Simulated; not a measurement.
# O6B2Ag6, PBE: a self-consistent calculation at fixed positions

Program: an electronic-structure code (development build), plane waves with its own PAW datasets. The cell is a known structure type with other elements put in, then strained and with its atoms displaced. It was generated, and needn't be a real material.

## Input

Lengths are in Å, energies in eV and positions fractional. Keys for the starting density, mixing and convergence are left out.

```yaml
crystal:
  lattice:
    - [8.374782, -0.054975, -0.029479]
    - [-4.235001, 7.129127, 0.006938]
    - [-0.011998, -0.003666, 3.356711]
  atoms:
    - { symbol: O, position: [0.569033, 0.158451, 0.25407] }
    - { symbol: O, position: [0.407259, 0.567116, 0.754944] }
    - { symbol: O, position: [0.839138, 0.407704, 0.259911] }
    - { symbol: O, position: [0.431089, 0.840158, 0.740732] }
    - { symbol: O, position: [0.592345, 0.433499, 0.246521] }
    - { symbol: O, position: [0.156027, 0.590076, 0.75894] }
    - { symbol: B, position: [0.665918, 0.329854, 0.249893] }
    - { symbol: B, position: [0.330929, 0.666596, 0.755931] }
    - { symbol: Ag, position: [0.29377, 0.354437, 0.246507] }
    - { symbol: Ag, position: [0.936778, 0.293769, 0.749959] }
    - { symbol: Ag, position: [0.645058, 0.942501, 0.247413] }
    - { symbol: Ag, position: [0.703867, 0.640752, 0.754703] }
    - { symbol: Ag, position: [0.059072, 0.703488, 0.252007] }
    - { symbol: Ag, position: [0.351193, 0.058417, 0.762751] }
kpoints:
  mp_grid: { grid: [3, 3, 5], shift: [0.0, 0.0, 0.0] }
magnetization:
  spin_polarized: false
scf:
  occupations: { method: fermi_dirac }
  lower_state_search: "off"
hamiltonian:
  pseudopotentials: { kind: paw }
  xc: pbe
basis:
  ecutwfc: 420
```

## Result

- Free energy: -49251.6190 eV per cell, -3517.9728 eV per atom (its zero depends on the PAW datasets)
- Energy extrapolated to zero smearing: -49251.5490 eV per cell
- Valence electrons: 156
- k-points at the start of the run: 23
- Spin: not polarised

Electrons near each atom are the smooth valence density's integral over a sphere (radii in Å: O 0.95, B 1.15, Ag 1.40). The spheres may overlap, only waves up to 11 Å⁻¹ are summed, and the values aren't ionic charges.

| Atom | Electrons |
|---|---|
| O 1 | 6.00 |
| O 2 | 5.93 |
| O 3 | 5.97 |
| O 4 | 5.97 |
| O 5 | 5.92 |
| O 6 | 5.96 |
| B 7 | 7.22 |
| B 8 | 7.11 |
| Ag 9 | 17.94 |
| Ag 10 | 17.96 |
| Ag 11 | 17.95 |
| Ag 12 | 17.96 |
| Ag 13 | 17.96 |
| Ag 14 | 17.92 |

Long-wave Fourier components of the smooth valence density, as its integral over the cell times exp(-iG·r), in electrons:

| h k l | d, Å | Re | Im |
|---|---|---|---|
| 1 -1 0 | 7.256 | -15.6 | -0.51 |
| 1 0 0 | 7.172 | -14.6 | 0.16 |
| 0 1 0 | 7.101 | -15.2 | -0.55 |
| 2 -1 0 | 4.187 | -28.7 | -1.00 |
| 1 -2 0 | 4.145 | -29.2 | 0.68 |
| 1 1 0 | 4.098 | -27.5 | -0.49 |
| 2 -2 0 | 3.628 | -5.24 | -1.03 |
| 2 0 0 | 3.586 | -6.59 | -0.14 |
| 0 2 0 | 3.551 | -4.20 | -0.77 |
| 0 0 1 | 3.357 | 1.71 | -0.05 |
| 1 -1 -1 | 3.052 | 5.23 | -0.68 |
| 1 0 -1 | 3.049 | -5.88 | -1.08 |
| 1 -1 1 | 3.041 | -3.55 | -0.30 |
| 0 1 -1 | 3.037 | 5.30 | 0.09 |

This state isn't known to be the ground state.
